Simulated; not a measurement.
# Er2Cr2As2O2, r2SCAN: a self-consistent calculation at fixed positions

Program: an electronic-structure code (development build), plane waves with its own PAW datasets. The cell is a known structure type with other elements put in, at an estimated volume. It was generated, and needn't be a real material.

## Input

Lengths are in Å, energies in eV and positions fractional. Keys for the starting density, mixing and convergence are left out.

```yaml
crystal:
  lattice:
    - [3.90434033, 0.0, 0.0]
    - [0.0, 3.90434033, 0.0]
    - [0.0, 0.0, 8.7292003]
  atoms:
    - { symbol: Er, position: [0.25, 0.25, 0.1346], spin: 3.0 }
    - { symbol: Er, position: [0.75, 0.75, 0.8654], spin: -3.0 }
    - { symbol: Cr, position: [0.75, 0.25, 0.5], spin: 3.0 }
    - { symbol: Cr, position: [0.25, 0.75, 0.5], spin: -3.0 }
    - { symbol: As, position: [0.25, 0.25, 0.6688], spin: 0.0 }
    - { symbol: As, position: [0.75, 0.75, 0.3312], spin: 0.0 }
    - { symbol: O, position: [0.75, 0.25, 0.0], spin: 0.0 }
    - { symbol: O, position: [0.25, 0.75, 0.0], spin: 0.0 }
kpoints:
  mp_grid: { grid: [5, 5, 2], shift: [0.0, 0.0, 0.5] }
magnetization:
  spin_polarized: true
scf:
  occupations: { method: fermi_dirac }
hamiltonian:
  pseudopotentials: { kind: paw }
  xc: r2scan
basis:
  ecutwfc: 500
```

## Result

- Free energy: -41841.4099 eV per cell, -5230.1762 eV per atom (its zero depends on the PAW datasets)
- Energy extrapolated to zero smearing: -41841.3569 eV per cell
- Valence electrons: 114
- k-points at the start of the run: 25 (the crystal's symmetry wasn't imposed)
- Spin: collinear
- Total spin moment of the cell: about 0.0 μB

Electrons near each atom are the smooth valence density's integral over a sphere (radii in Å: Er 1.40, Cr 1.40, As 1.40, O 0.95). The spheres may overlap, only waves up to 11 Å⁻¹ are summed, and the values aren't ionic charges. The spin moments are the program's own, from other spheres that don't overlap.

| Atom | Electrons | Spin moment, μB |
|---|---|---|
| Er 1 | 19.84 | 2.93 |
| Er 2 | 19.84 | -2.93 |
| Cr 3 | 13.52 | 2.74 |
| Cr 4 | 13.52 | -2.74 |
| As 5 | 14.44 | 0.00 |
| As 6 | 14.44 | 0.00 |
| O 7 | 5.75 | -0.02 |
| O 8 | 5.75 | 0.02 |

Long-wave Fourier components of the smooth valence density, as its integral over the cell times exp(-iG·r), in electrons:

| h k l | d, Å | Re | Im |
|---|---|---|---|
| 0 0 1 | 8.729 | -1.33 | 0.00 |
| 0 0 2 | 4.365 | 16.5 | 0.00 |
| 0 1 1 | 3.564 | -4.19 | -0.01 |
| 0 1 -1 | 3.564 | 4.19 | 0.01 |
| 1 0 1 | 3.564 | -4.19 | 0.00 |
| 1 0 -1 | 3.564 | 4.19 | 0.00 |
| 0 1 2 | 2.910 | -44.8 | -0.01 |
| 0 1 -2 | 2.910 | 44.8 | 0.01 |
| 1 0 2 | 2.910 | -44.8 | 0.00 |
| 1 0 -2 | 2.910 | 44.8 | 0.00 |
| 0 0 3 | 2.910 | -12.8 | 0.00 |
| 1 1 0 | 2.761 | -19.9 | -0.01 |
| 1 -1 0 | 2.761 | 19.9 | -0.01 |
| 1 1 1 | 2.632 | -17.1 | -0.01 |

This state isn't known to be the ground state. An open f shell has many self-consistent states, and a run often ends in a higher one.
